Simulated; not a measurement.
# Bi2Fe2O6, PBE +U: a self-consistent calculation at fixed positions

Program: an electronic-structure code (development build), plane waves with its own PAW datasets. The cell matches entry 4336775 of the Crystallography Open Database, at 1.028 times its volume per atom.

## Input

Lengths are in Å, energies in eV and positions fractional. Keys for the starting density, mixing and convergence are left out.

```yaml
crystal:
  lattice:
    - [2.81548251, 1.62552319, 4.66649781]
    - [-2.81548251, 1.62552319, 4.66649781]
    - [0.0, -3.25104639, 4.66649781]
  symmetry: { detect: false, time_reversal: true }
  atoms:
    - { symbol: Bi, position: [0.0, 0.0, 0.0] }
    - { symbol: Bi, position: [0.5, 0.5, 0.5] }
    - { symbol: Fe, position: [0.2208, 0.2208, 0.2208], spin: 4.0 }
    - { symbol: Fe, position: [0.7208, 0.7208, 0.7208], spin: 4.0 }
    - { symbol: O, position: [0.3977, 0.5231, 0.9343] }
    - { symbol: O, position: [0.9343, 0.3977, 0.5231] }
    - { symbol: O, position: [0.5231, 0.9343, 0.3977] }
    - { symbol: O, position: [0.4343, 0.0231, 0.8977] }
    - { symbol: O, position: [0.0231, 0.8977, 0.4343] }
    - { symbol: O, position: [0.8977, 0.4343, 0.0231] }
kpoints:
  mp_grid: { grid: [4, 4, 4], shift: [0.0, 0.0, 0.0] }
magnetization:
  spin_polarized: true
scf:
  occupations: { method: cold, width: 0.1072 }
  lower_state_search: standard
hamiltonian:
  pseudopotentials: { kind: paw }
  xc: pbe
  hubbard:
    projectors: all-electron-ortho-atomic
    sites: [{ species: Fe, l: d, u_eff: 3.84 }]
basis:
  ecutwfc: 420
```

## Result

- Free energy: -37152.7849 eV per cell, -3715.2785 eV per atom (its zero depends on the PAW datasets)
- Energy extrapolated to zero smearing: -37152.7849 eV per cell
- Valence electrons: 98
- k-points at the start of the run: 36
- Spin: collinear
- Total spin moment of the cell: about 0.0 μB

Electrons near each atom are the smooth valence density's integral over a sphere (radii in Å: Bi 1.40, Fe 1.40, O 0.95). The spheres may overlap, only waves up to 11 Å⁻¹ are summed, and the values aren't ionic charges. The spin moments are the program's own, from other spheres that don't overlap.

| Atom | Electrons | Spin moment, μB |
|---|---|---|
| Bi 1 | 12.64 | 0.00 |
| Bi 2 | 12.64 | 0.00 |
| Fe 3 | 15.71 | 3.79 |
| Fe 4 | 15.71 | -3.79 |
| O 5 | 5.67 | 0.05 |
| O 6 | 5.67 | 0.05 |
| O 7 | 5.67 | 0.05 |
| O 8 | 5.67 | -0.05 |
| O 9 | 5.67 | -0.05 |
| O 10 | 5.67 | -0.05 |

Long-wave Fourier components of the smooth valence density, as its integral over the cell times exp(-iG·r), in electrons:

| h k l | d, Å | Re | Im |
|---|---|---|---|
| 1 1 0 | 4.001 | -9.77 | -15.9 |
| 0 1 1 | 4.001 | -9.77 | -15.9 |
| 1 0 1 | 4.001 | -9.77 | -15.9 |
| 1 1 2 | 2.843 | 26.6 | 8.35 |
| 1 2 1 | 2.843 | 26.6 | 8.35 |
| 2 1 1 | 2.843 | 26.6 | 8.35 |
| 0 1 -1 | 2.816 | 26.5 | 0.00 |
| 1 0 -1 | 2.816 | 26.5 | 0.00 |
| 1 -1 0 | 2.816 | 26.5 | 0.00 |
| 0 1 2 | 2.411 | -8.80 | 6.77 |
| 1 0 2 | 2.411 | 8.80 | -6.77 |
| 1 2 0 | 2.411 | -8.80 | 6.77 |
| 2 1 0 | 2.411 | 8.80 | -6.77 |
| 0 2 1 | 2.411 | 8.80 | -6.77 |

This state isn't known to be the ground state.
